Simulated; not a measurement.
# Cu2S2Ni2O2, a composed functional: a self-consistent calculation at fixed positions

Program: an electronic-structure code (development build), plane waves with its own PAW datasets. The cell is a known structure type with other elements put in, then strained and with its atoms displaced. It was generated, and needn't be a real material.

## Input

Lengths are in Å, energies in eV and positions fractional. Keys for the starting density, mixing and convergence are left out.

```yaml
crystal:
  lattice:
    - [3.764302, 0.015163, -0.016915]
    - [0.015163, 3.835449, -0.001784]
    - [-0.038262, -0.004035, 8.555688]
  atoms:
    - { symbol: Cu, position: [0.733439, 0.307855, 0.503091] }
    - { symbol: Cu, position: [0.225557, 0.719747, 0.512672] }
    - { symbol: S, position: [0.322612, 0.233298, 0.382345] }
    - { symbol: S, position: [0.753184, 0.802083, 0.687905] }
    - { symbol: Ni, position: [0.276892, 0.789385, 0.000262] }
    - { symbol: Ni, position: [0.823305, 0.236821, 0.007438] }
    - { symbol: O, position: [0.233822, 0.197733, 0.921681] }
    - { symbol: O, position: [0.784523, 0.719077, 0.111582] }
kpoints:
  mp_grid: { grid: [5, 5, 2], shift: [0.5, 0.5, 0.0] }
magnetization:
  spin_polarized: false
scf:
  occupations: { method: fermi_dirac }
  lower_state_search: "off"
hamiltonian:
  pseudopotentials: { kind: paw }
  xc: { exchange: slater, correlation: lyp }
basis:
  ecutwfc: 420
```

## Result

- Free energy: -27332.9560 eV per cell, -3416.6195 eV per atom (its zero depends on the PAW datasets)
- Energy extrapolated to zero smearing: -27332.7727 eV per cell
- Valence electrons: 98
- k-points at the start of the run: 26
- Spin: not polarised

Electrons near each atom are the smooth valence density's integral over a sphere (radii in Å: Cu 1.40, S 1.32, Ni 1.38, O 0.95). The spheres may overlap, only waves up to 11 Å⁻¹ are summed, and the values aren't ionic charges.

| Atom | Electrons |
|---|---|
| Cu 1 | 19.19 |
| Cu 2 | 18.86 |
| S 3 | 5.76 |
| S 4 | 5.13 |
| Ni 5 | 17.97 |
| Ni 6 | 17.99 |
| O 7 | 5.64 |
| O 8 | 5.41 |

Long-wave Fourier components of the smooth valence density, as its integral over the cell times exp(-iG·r), in electrons:

| h k l | d, Å | Re | Im |
|---|---|---|---|
| 0 0 1 | 8.555 | 1.45 | 1.32 |
| 0 0 2 | 4.278 | 64.3 | -4.34 |
| 0 1 0 | 3.835 | -1.64 | 0.38 |
| 1 0 0 | 3.764 | 4.96 | -0.95 |
| 0 1 -1 | 3.501 | 14.5 | -1.85 |
| 0 1 1 | 3.499 | 11.8 | 1.38 |
| 1 0 -1 | 3.457 | 3.55 | -1.54 |
| 1 0 1 | 3.434 | 7.40 | -0.77 |
| 0 1 -2 | 2.857 | -15.0 | -5.17 |
| 0 1 2 | 2.854 | 8.55 | -0.97 |
| 0 0 3 | 2.852 | -0.03 | 0.10 |
| 1 0 -2 | 2.838 | -6.04 | -1.96 |
| 1 0 2 | 2.813 | 14.9 | -6.79 |
| 1 1 0 | 2.697 | 38.2 | -8.97 |

This state isn't known to be the ground state.
